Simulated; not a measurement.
# Cs2Cl6Re, r2SCAN: a self-consistent calculation at fixed positions

Program: an electronic-structure code (development build), plane waves with its own PAW datasets. The cell is strained, with displaced atoms. It was generated, and needn't be a real material.

## Input

Lengths are in Å, energies in eV and positions fractional. Keys for the starting density, mixing and convergence are left out.

```yaml
crystal:
  lattice:
    - [0.103184, 5.131993, 5.107243]
    - [5.190354, -0.024028, 5.234455]
    - [5.053674, 5.122524, 0.112653]
  atoms:
    - { symbol: Cs, position: [0.287302, 0.239723, 0.231998] }
    - { symbol: Cs, position: [0.760395, 0.731507, 0.740718] }
    - { symbol: Cl, position: [0.770757, 0.217666, 0.234767] }
    - { symbol: Cl, position: [0.250512, 0.752455, 0.247715] }
    - { symbol: Cl, position: [0.232317, 0.746226, 0.778586] }
    - { symbol: Cl, position: [0.748895, 0.249401, 0.757728] }
    - { symbol: Cl, position: [0.239156, 0.2484, 0.707311] }
    - { symbol: Cl, position: [0.744248, 0.778749, 0.251403] }
    - { symbol: Re, position: [0.991676, 0.003508, 0.003309] }
kpoints:
  mp_grid: { grid: [3, 3, 3], shift: [0.5, 0.5, 0.0] }
magnetization:
  spin_polarized: false
scf:
  occupations: { method: fermi_dirac }
  lower_state_search: "off"
hamiltonian:
  pseudopotentials: { kind: paw }
  xc: r2scan
basis:
  ecutwfc: 500
```

## Result

- Free energy: -28766.5258 eV per cell, -3196.2806 eV per atom (its zero depends on the PAW datasets)
- Energy extrapolated to zero smearing: -28766.3479 eV per cell
- Valence electrons: 75
- k-points at the start of the run: 14
- Spin: not polarised

Electrons near each atom are the smooth valence density's integral over a sphere (radii in Å: Cs 1.40, Cl 1.28, Re 1.40). The spheres may overlap, only waves up to 11 Å⁻¹ are summed, and the values aren't ionic charges.

| Atom | Electrons |
|---|---|
| Cs 1 | 6.70 |
| Cs 2 | 6.69 |
| Cl 3 | 6.29 |
| Cl 4 | 6.18 |
| Cl 5 | 6.21 |
| Cl 6 | 6.20 |
| Cl 7 | 6.20 |
| Cl 8 | 6.23 |
| Re 9 | 13.33 |

Long-wave Fourier components of the smooth valence density, as the integral over the cell of the density times exp(-iG·r), in electrons:

| h k l | d, Å | Re | Im |
|---|---|---|---|
| 0 1 0 | 6.009 | 14.5 | -0.24 |
| 1 1 1 | 5.971 | 17.9 | 0.53 |
| 1 0 0 | 5.811 | 12.8 | 0.70 |
| 0 0 1 | 5.796 | 13.0 | -0.45 |
| 1 0 1 | 5.139 | 10.7 | 2.72 |
| 1 1 0 | 5.110 | 11.1 | 2.53 |
| 0 1 1 | 5.066 | 11.3 | -3.10 |
| 1 2 1 | 3.686 | 9.92 | -1.01 |
| 0 1 -1 | 3.628 | 9.00 | 3.16 |
| 1 -1 0 | 3.620 | 8.82 | 0.95 |
| 2 1 1 | 3.619 | 9.10 | -1.02 |
| 1 1 2 | 3.596 | 8.28 | 2.75 |
| 1 0 -1 | 3.516 | 8.74 | -0.55 |
| 1 2 0 | 3.126 | 8.37 | 0.42 |

This state isn't known to be the ground state.
